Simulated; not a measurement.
# In5IrYb, PBE: a self-consistent calculation at fixed positions

Program: an electronic-structure code (development build), plane waves with its own PAW datasets. The cell is strained, with displaced atoms. It was generated, and needn't be a real material.

## Input

Lengths are in Å, energies in eV and positions fractional. Keys for the starting density, mixing and convergence are left out.

```yaml
crystal:
  lattice:
    - [4.678048, 0.079054, 0.079203]
    - [0.079054, 4.697062, -0.04413]
    - [0.12691, -0.070711, 7.322747]
  atoms:
    - { symbol: In, position: [0.494271, 0.501115, 0.016916] }
    - { symbol: Ir, position: [0.989025, 0.021171, 0.468545] }
    - { symbol: In, position: [0.466122, 0.028182, 0.29916] }
    - { symbol: In, position: [0.069499, 0.497775, 0.311751] }
    - { symbol: In, position: [0.502023, 0.059392, 0.688954] }
    - { symbol: In, position: [0.018558, 0.521306, 0.684322] }
    - { symbol: Yb, position: [0.018463, 0.983654, 0.988889] }
kpoints:
  mp_grid: { grid: [4, 4, 3], shift: [0.5, 0.5, 0.0] }
magnetization:
  spin_polarized: false
scf:
  occupations: { method: fermi_dirac }
  lower_state_search: "off"
hamiltonian:
  pseudopotentials: { kind: paw }
  xc: pbe
basis:
  ecutwfc: 420
```

## Result

- Free energy: -53720.7723 eV per cell, -7674.3960 eV per atom (its zero depends on the PAW datasets)
- Energy extrapolated to zero smearing: -53720.7083 eV per cell
- Valence electrons: 106
- k-points at the start of the run: 24
- Spin: not polarised

Electrons near each atom are the smooth valence density's integral over a sphere (radii in Å: In 1.40, Ir 1.40, Yb 1.40). The spheres may overlap, only waves up to 11 Å⁻¹ are summed, and the values aren't ionic charges.

| Atom | Electrons |
|---|---|
| In 1 | 11.50 |
| Ir 2 | 16.12 |
| In 3 | 11.69 |
| In 4 | 11.71 |
| In 5 | 11.53 |
| In 6 | 11.54 |
| Yb 7 | 22.07 |

Long-wave Fourier components of the smooth valence density, as the integral over the cell of the density times exp(-iG·r), in electrons:

| h k l | d, Å | Re | Im |
|---|---|---|---|
| 0 0 1 | 7.319 | 1.55 | -3.14 |
| 0 1 0 | 4.694 | 22.6 | -3.91 |
| 1 0 0 | 4.674 | 22.6 | -9.16 |
| 1 0 1 | 4.003 | -7.80 | -0.41 |
| 0 1 -1 | 3.988 | -1.38 | 5.65 |
| 0 1 1 | 3.916 | -1.59 | 4.24 |
| 1 0 -1 | 3.878 | 0.92 | -1.45 |
| 0 0 2 | 3.659 | 11.8 | 3.96 |
| 1 1 0 | 3.370 | 5.19 | 7.57 |
| 1 -1 0 | 3.257 | 4.90 | -3.80 |
| 1 1 1 | 3.074 | 23.0 | -3.57 |
| 1 1 -1 | 3.049 | 26.6 | -0.98 |
| 1 -1 1 | 3.018 | 27.9 | -6.70 |
| 1 -1 -1 | 2.934 | 20.3 | -2.36 |

This state isn't known to be the ground state.
